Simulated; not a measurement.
# SrRu2Ge2, PBE: a self-consistent calculation at fixed positions

Program: an electronic-structure code (development build), plane waves with its own PAW datasets. The cell is a known structure type with other elements put in, then strained and with its atoms displaced. It was generated, and needn't be a real material.

## Input

Lengths are in Å, energies in eV and positions fractional. Keys for the starting density, mixing and convergence are left out.

```yaml
crystal:
  lattice:
    - [-0.073624, 4.464161, 0.025539]
    - [4.293535, -0.073624, 0.065939]
    - [2.033193, 2.165537, -4.958972]
  atoms:
    - { symbol: Sr, position: [0.99128, 0.972859, 0.004745] }
    - { symbol: Ru, position: [0.749473, 0.274343, 0.483503] }
    - { symbol: Ru, position: [0.230606, 0.745844, 0.487474] }
    - { symbol: Ge, position: [0.376345, 0.342156, 0.258584] }
    - { symbol: Ge, position: [0.602518, 0.657425, 0.741915] }
kpoints:
  mp_grid: { grid: [5, 5, 4], shift: [0.0, 0.5, 0.5] }
magnetization:
  spin_polarized: false
scf:
  occupations: { method: fermi_dirac }
  lower_state_search: "off"
hamiltonian:
  pseudopotentials: { kind: paw }
  xc: pbe
basis:
  ecutwfc: 420
```

## Result

- Free energy: -23893.5610 eV per cell, -4778.7122 eV per atom (its zero depends on the PAW datasets)
- Energy extrapolated to zero smearing: -23893.5175 eV per cell
- Valence electrons: 70
- k-points at the start of the run: 50
- Spin: not polarised

Electrons near each atom are the smooth valence density's integral over a sphere (radii in Å: Sr 1.40, Ru 1.40, Ge 1.40). The spheres may overlap, only waves up to 11 Å⁻¹ are summed, and the values aren't ionic charges.

| Atom | Electrons |
|---|---|
| Sr 1 | 8.12 |
| Ru 2 | 15.21 |
| Ru 3 | 15.22 |
| Ge 4 | 13.38 |
| Ge 5 | 13.22 |

Long-wave Fourier components of the smooth valence density, as its integral over the cell times exp(-iG·r), in electrons:

| h k l | d, Å | Re | Im |
|---|---|---|---|
| 0 0 1 | 5.003 | -20.5 | -2.64 |
| 1 0 0 | 4.094 | -9.27 | -0.70 |
| 1 0 1 | 4.056 | -8.52 | -0.91 |
| 0 1 0 | 3.988 | -8.22 | 1.18 |
| 0 1 1 | 3.900 | -9.95 | 0.91 |
| 1 -1 0 | 3.146 | 3.88 | -1.88 |
| 1 1 1 | 3.042 | 4.67 | 0.45 |
| 1 0 -1 | 2.687 | 15.2 | 1.22 |
| 1 -1 1 | 2.680 | 14.9 | 2.79 |
| 0 1 -1 | 2.674 | 21.2 | 0.55 |
| 1 0 2 | 2.656 | 19.2 | 1.07 |
| 1 -1 -1 | 2.647 | 24.9 | 0.53 |
| 1 1 0 | 2.635 | 18.2 | 0.69 |
| 0 1 2 | 2.594 | 13.9 | 0.28 |

This state isn't known to be the ground state.
